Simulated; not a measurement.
# Pd2Si2Th, revPBE with spin-orbit coupling: a self-consistent calculation at fixed positions

Program: an electronic-structure code (development build), plane waves with its own PAW datasets. The cell matches entry 1539346 of the Crystallography Open Database, at 1.025 times its volume per atom.

## Input

Lengths are in Å, energies in eV and positions fractional. Keys for the starting density, mixing and convergence are left out.

```yaml
crystal:
  lattice:
    - [0.0, 4.221019, 0.0]
    - [4.221019, 0.0, 0.0]
    - [2.110509, 2.110509, -5.000299]
  atoms:
    - { symbol: Pd, position: [0.75, 0.25, 0.5] }
    - { symbol: Pd, position: [0.25, 0.75, 0.5] }
    - { symbol: Si, position: [0.375, 0.375, 0.25] }
    - { symbol: Si, position: [0.625, 0.625, 0.75] }
    - { symbol: Th, position: [0.0, 0.0, 0.0] }
kpoints:
  mp_grid: { grid: [5, 5, 4], shift: [0.0, 0.0, 0.0] }
magnetization:
  noncollinear: true
  spin_orbit: true
scf:
  occupations: { method: fermi_dirac }
hamiltonian:
  pseudopotentials: { kind: paw_fr }
  xc: revpbe
basis:
  ecutwfc: 420
```

## Result

- Free energy: -28561.2359 eV per cell, -5712.2472 eV per atom (its zero depends on the PAW datasets)
- Energy extrapolated to zero smearing: -28561.1959 eV per cell
- Valence electrons: 56
- k-points at the start of the run: 33
- Spin: spinor wavefunctions, with every site's spin moment under 0.01 μB

Electrons near each atom are the smooth valence density's integral over a sphere (radii in Å: Pd 1.40, Si 1.40, Th 1.40). The spheres may overlap, only waves up to 11 Å⁻¹ are summed, and the values aren't ionic charges.

| Atom | Electrons |
|---|---|
| Pd 1 | 17.60 |
| Pd 2 | 17.60 |
| Si 3 | 3.67 |
| Si 4 | 3.67 |
| Th 5 | 8.47 |

Long-wave Fourier components of the smooth valence density, as its integral over the cell times exp(-iG·r), in electrons:

| h k l | d, Å | Re | Im |
|---|---|---|---|
| 0 0 1 | 5.000 | -22.7 | 0.00 |
| 0 1 0 | 3.889 | 3.15 | 0.00 |
| 0 1 1 | 3.889 | 3.15 | 0.00 |
| 1 0 0 | 3.889 | 3.15 | 0.00 |
| 1 0 1 | 3.889 | 3.15 | 0.00 |
| 1 1 1 | 2.985 | -17.4 | 0.00 |
| 1 -1 0 | 2.985 | -17.4 | 0.00 |
| 0 1 2 | 2.616 | 3.64 | 0.00 |
| 0 1 -1 | 2.616 | 3.64 | 0.00 |
| 1 0 2 | 2.616 | 3.64 | 0.00 |
| 1 0 -1 | 2.616 | 3.64 | 0.00 |
| 1 -1 1 | 2.563 | 22.8 | 0.00 |
| 1 -1 -1 | 2.563 | 22.8 | 0.00 |
| 1 1 0 | 2.563 | 22.8 | 0.00 |

This state isn't known to be the ground state.
